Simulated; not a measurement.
# As2EuMn2, r2SCAN: a self-consistent calculation at fixed positions

Program: an electronic-structure code (development build), plane waves with its own PAW datasets. The cell matches entry 1525184 of the Crystallography Open Database, at 1.017 times its volume per atom.

## Input

Lengths are in Å, energies in eV and positions fractional. Keys for the starting density, mixing and convergence are left out.

```yaml
crystal:
  lattice:
    - [4.31064657, 0.0, 0.0]
    - [-2.15532329, 3.73312853, 0.0]
    - [0.0, 0.0, 7.26485223]
  atoms:
    - { symbol: As, position: [0.3333, 0.6667, 0.26] }
    - { symbol: As, position: [0.6667, 0.3333, 0.74] }
    - { symbol: Eu, position: [0.0, 0.0, 0.0] }
    - { symbol: Mn, position: [0.3333, 0.6667, 0.62] }
    - { symbol: Mn, position: [0.6667, 0.3333, 0.38] }
kpoints:
  mp_grid: { grid: [5, 5, 3], shift: [0.0, 0.0, 0.5] }
magnetization:
  spin_polarized: false
scf:
  occupations: { method: gaussian, width: 0.0118 }
  lower_state_search: standard
hamiltonian:
  pseudopotentials: { kind: paw }
  xc: r2scan
basis:
  ecutwfc: 500
```

## Result

- Free energy: -26308.9663 eV per cell, -5261.7933 eV per atom (its zero depends on the PAW datasets)
- Energy extrapolated to zero smearing: -26308.9660 eV per cell
- Valence electrons: 77
- k-points at the start of the run: 24
- Spin: not polarised

Electrons near each atom are the smooth valence density's integral over a sphere (radii in Å: As 1.40, Eu 1.40, Mn 1.40). The spheres may overlap, only waves up to 11 Å⁻¹ are summed, and the values aren't ionic charges.

| Atom | Electrons |
|---|---|
| As 1 | 14.13 |
| As 2 | 14.13 |
| Eu 3 | 14.63 |
| Mn 4 | 14.14 |
| Mn 5 | 14.14 |

Long-wave Fourier components of the smooth valence density, as its integral over the cell times exp(-iG·r), in electrons:

| h k l | d, Å | Re | Im |
|---|---|---|---|
| 0 0 1 | 7.265 | -7.09 | 0.00 |
| 1 -1 0 | 3.733 | -11.8 | 0.00 |
| 1 0 0 | 3.733 | -11.7 | 0.00 |
| 0 1 0 | 3.733 | -11.7 | 0.00 |
| 0 0 2 | 3.632 | -9.89 | 0.00 |
| 1 -1 1 | 3.320 | 24.5 | 0.00 |
| 1 -1 -1 | 3.320 | 13.6 | 0.00 |
| 1 0 1 | 3.320 | 13.6 | 0.00 |
| 1 0 -1 | 3.320 | 24.5 | 0.00 |
| 0 1 1 | 3.320 | 24.5 | 0.00 |
| 0 1 -1 | 3.320 | 13.6 | 0.00 |
| 1 -1 2 | 2.603 | 31.1 | 0.00 |
| 1 -1 -2 | 2.603 | 2.54 | 0.00 |
| 1 0 2 | 2.603 | 2.52 | 0.00 |

This state isn't known to be the ground state.
